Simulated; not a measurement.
# Mo6Zr2, r2SCAN: a self-consistent calculation at fixed positions

Program: an electronic-structure code (development build), plane waves with its own PAW datasets. The cell matches entry 1523052 of the Crystallography Open Database, at 0.963 times its volume per atom.

## Input

Lengths are in Å, energies in eV and positions fractional. Keys for the starting density, mixing and convergence are left out.

```yaml
crystal:
  lattice:
    - [4.88019461, 0.0, 0.0]
    - [0.0, 4.88019461, 0.0]
    - [0.0, 0.0, 4.88019461]
  atoms:
    - { symbol: Mo, position: [0.25, 0.0, 0.5] }
    - { symbol: Mo, position: [0.5, 0.75, 0.0] }
    - { symbol: Mo, position: [0.75, 0.0, 0.5] }
    - { symbol: Mo, position: [0.5, 0.25, 0.0] }
    - { symbol: Mo, position: [0.0, 0.5, 0.75] }
    - { symbol: Mo, position: [0.0, 0.5, 0.25] }
    - { symbol: Zr, position: [0.0, 0.0, 0.0] }
    - { symbol: Zr, position: [0.5, 0.5, 0.5] }
kpoints:
  mp_grid: { grid: [4, 4, 4], shift: [0.0, 0.0, 0.0] }
magnetization:
  spin_polarized: true
scf:
  occupations: { method: fermi_dirac }
hamiltonian:
  pseudopotentials: { kind: paw }
  xc: r2scan
basis:
  ecutwfc: 500
```

## Result

- Free energy: -38190.7280 eV per cell, -4773.8410 eV per atom (its zero depends on the PAW datasets)
- Energy extrapolated to zero smearing: -38190.6447 eV per cell
- Valence electrons: 108
- k-points at the start of the run: 10
- Spin: collinear, with every site's spin moment under 0.01 μB

Electrons near each atom are the smooth valence density's integral over a sphere (radii in Å: Mo 1.40, Zr 1.40). The spheres may overlap, only waves up to 11 Å⁻¹ are summed, and the values aren't ionic charges.

| Atom | Electrons |
|---|---|
| Mo 1 | 13.24 |
| Mo 2 | 13.24 |
| Mo 3 | 13.24 |
| Mo 4 | 13.24 |
| Mo 5 | 13.24 |
| Mo 6 | 13.24 |
| Zr 7 | 10.86 |
| Zr 8 | 10.86 |

Long-wave Fourier components of the smooth valence density, as its integral over the cell times exp(-iG·r), in electrons:

| h k l | d, Å | Re | Im |
|---|---|---|---|
| 0 1 1 | 3.451 | -3.75 | 0.00 |
| 0 1 -1 | 3.451 | -3.75 | 0.00 |
| 1 0 1 | 3.451 | -3.75 | 0.00 |
| 1 0 -1 | 3.451 | -3.75 | 0.00 |
| 1 1 0 | 3.451 | -3.75 | 0.00 |
| 1 -1 0 | 3.451 | -3.75 | 0.00 |
| 0 0 2 | 2.440 | 21.0 | 0.00 |
| 0 2 0 | 2.440 | 21.0 | 0.00 |
| 2 0 0 | 2.440 | 21.0 | 0.00 |
| 0 1 2 | 2.183 | 20.1 | 0.00 |
| 0 1 -2 | 2.183 | 20.1 | 0.00 |
| 0 2 1 | 2.183 | -20.1 | 0.00 |
| 0 2 -1 | 2.183 | -20.1 | 0.00 |
| 1 0 2 | 2.183 | -20.1 | 0.00 |

This state isn't known to be the ground state.
